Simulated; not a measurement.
# Cr2F8Sr2, a composed functional: a self-consistent calculation at fixed positions

Program: an electronic-structure code (development build), plane waves with its own PAW datasets. The cell is strained, with displaced atoms. It was generated, and needn't be a real material.

## Input

Lengths are in Å, energies in eV and positions fractional. Keys for the starting density, mixing and convergence are left out.

```yaml
crystal:
  lattice:
    - [-0.026442, 5.794911, -0.002533]
    - [5.709907, -0.026442, -0.002154]
    - [2.843805, 2.886673, -5.545828]
  atoms:
    - { symbol: Cr, position: [0.498047, 0.010633, 0.011036] }
    - { symbol: Cr, position: [0.984183, 0.495163, 0.995592] }
    - { symbol: F, position: [0.810212, 0.30847, 0.755228] }
    - { symbol: F, position: [0.27688, 0.435816, 0.757341] }
    - { symbol: F, position: [0.437858, 0.934918, 0.756862] }
    - { symbol: F, position: [0.921574, 0.790242, 0.771896] }
    - { symbol: F, position: [0.689011, 0.561202, 0.230918] }
    - { symbol: F, position: [0.181507, 0.694919, 0.254157] }
    - { symbol: F, position: [0.071669, 0.199332, 0.260099] }
    - { symbol: F, position: [0.549487, 0.069851, 0.249962] }
    - { symbol: Sr, position: [0.254939, 0.234012, 0.503125] }
    - { symbol: Sr, position: [0.760069, 0.765477, 0.508358] }
kpoints:
  mp_grid: { grid: [4, 4, 3], shift: [0.5, 0.0, 0.0] }
magnetization:
  spin_polarized: false
scf:
  occupations: { method: fermi_dirac, width: 0.0776 }
  lower_state_search: "off"
hamiltonian:
  pseudopotentials: { kind: paw }
  xc: { exchange: { rpbe: 0.63, slater: 0.37 }, correlation: pbesol }
basis:
  ecutwfc: 420
```

## Result

- Free energy: -20142.4354 eV per cell, -1678.5363 eV per atom (its zero depends on the PAW datasets)
- Energy extrapolated to zero smearing: -20142.0918 eV per cell
- Valence electrons: 104
- k-points at the start of the run: 24
- Spin: not polarised

Electrons near each atom are the smooth valence density's integral over a sphere (radii in Å: Cr 1.40, F 0.96, Sr 1.40). The spheres may overlap, only waves up to 11 Å⁻¹ are summed, and the values aren't ionic charges.

| Atom | Electrons |
|---|---|
| Cr 1 | 13.22 |
| Cr 2 | 13.40 |
| F 3 | 6.69 |
| F 4 | 6.70 |
| F 5 | 6.69 |
| F 6 | 6.72 |
| F 7 | 6.69 |
| F 8 | 6.68 |
| F 9 | 6.69 |
| F 10 | 6.71 |
| Sr 11 | 8.06 |
| Sr 12 | 8.02 |

Long-wave Fourier components of the smooth valence density, as its integral over the cell times exp(-iG·r), in electrons:

| h k l | d, Å | Re | Im |
|---|---|---|---|
| 0 0 1 | 5.543 | 11.0 | 0.00 |
| 1 0 1 | 5.137 | -1.72 | 4.49 |
| 1 0 0 | 5.134 | 1.16 | 0.47 |
| 0 1 1 | 5.078 | -2.97 | -1.45 |
| 0 1 0 | 5.075 | 0.34 | -1.27 |
| 1 -1 0 | 4.086 | -17.9 | -2.68 |
| 1 1 1 | 4.048 | -16.7 | -2.81 |
| 1 -1 1 | 3.289 | -31.3 | -2.34 |
| 1 -1 -1 | 3.289 | -27.2 | -1.76 |
| 1 1 2 | 3.271 | -28.3 | 1.22 |
| 1 1 0 | 3.268 | -33.0 | -0.62 |
| 1 0 2 | 3.117 | 1.20 | 5.50 |
| 1 0 -1 | 3.115 | 0.67 | 0.17 |
| 0 1 2 | 3.104 | 1.70 | -0.98 |

This state isn't known to be the ground state.
